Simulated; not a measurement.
# S4GeInBi, PBE: a self-consistent calculation at fixed positions

Program: an electronic-structure code (development build), plane waves with its own PAW datasets. The cell is a known structure type with other elements put in, then strained and with its atoms displaced. It was generated, and needn't be a real material.

## Input

Lengths are in Å, energies in eV and positions fractional. Keys for the starting density, mixing and convergence are left out.

```yaml
crystal:
  lattice:
    - [4.041978, -0.043406, -0.014723]
    - [-2.05858, 3.362406, 0.017799]
    - [-0.047854, 0.039175, 12.961564]
  atoms:
    - { symbol: S, position: [0.003847, 0.992797, 0.337681] }
    - { symbol: S, position: [0.319969, 0.658617, 0.10029] }
    - { symbol: Ge, position: [0.343307, 0.67296, 0.286259] }
    - { symbol: In, position: [0.344937, 0.672854, 0.802064] }
    - { symbol: Bi, position: [0.002175, 0.990501, 0.534536] }
    - { symbol: S, position: [0.653103, 0.330636, 0.919725] }
    - { symbol: S, position: [0.330127, 0.667275, 0.612778] }
kpoints:
  mp_grid: { grid: [5, 5, 2], shift: [0.0, 0.0, 0.5] }
magnetization:
  spin_polarized: false
scf:
  occupations: { method: fermi_dirac }
  lower_state_search: "off"
hamiltonian:
  pseudopotentials: { kind: paw }
  xc: pbe
basis:
  ecutwfc: 420
```

## Result

- Free energy: -25894.6942 eV per cell, -3699.2420 eV per atom (its zero depends on the PAW datasets)
- Energy extrapolated to zero smearing: -25894.6107 eV per cell
- Valence electrons: 66
- k-points at the start of the run: 25
- Spin: not polarised

Electrons near each atom are the smooth valence density's integral over a sphere (radii in Å: S 1.32, Ge 1.40, In 1.40, Bi 1.40). The spheres may overlap, only waves up to 11 Å⁻¹ are summed, and the values aren't ionic charges.

| Atom | Electrons |
|---|---|
| S 1 | 5.47 |
| S 2 | 4.97 |
| Ge 3 | 12.94 |
| In 4 | 11.37 |
| Bi 5 | 12.98 |
| S 6 | 5.05 |
| S 7 | 5.60 |

Long-wave Fourier components of the smooth valence density, as its integral over the cell times exp(-iG·r), in electrons:

| h k l | d, Å | Re | Im |
|---|---|---|---|
| 0 0 1 | 12.961 | -10.6 | -0.14 |
| 0 0 2 | 6.481 | -5.92 | 5.93 |
| 0 0 3 | 4.320 | -4.37 | 13.0 |
| 1 -1 0 | 3.492 | -1.46 | 18.2 |
| 1 0 0 | 3.425 | -2.94 | -18.7 |
| 1 -1 -1 | 3.380 | -14.5 | -0.87 |
| 1 -1 1 | 3.364 | -8.59 | -1.79 |
| 0 1 0 | 3.340 | -1.41 | 19.4 |
| 1 0 -1 | 3.313 | -8.69 | 2.61 |
| 1 0 1 | 3.308 | -14.5 | 1.24 |
| 0 0 4 | 3.240 | 5.15 | -24.5 |
| 0 1 1 | 3.239 | -8.35 | -2.98 |
| 0 1 -1 | 3.230 | -14.2 | -2.10 |
| 1 -1 -2 | 3.086 | 13.4 | -10.3 |

This state isn't known to be the ground state.
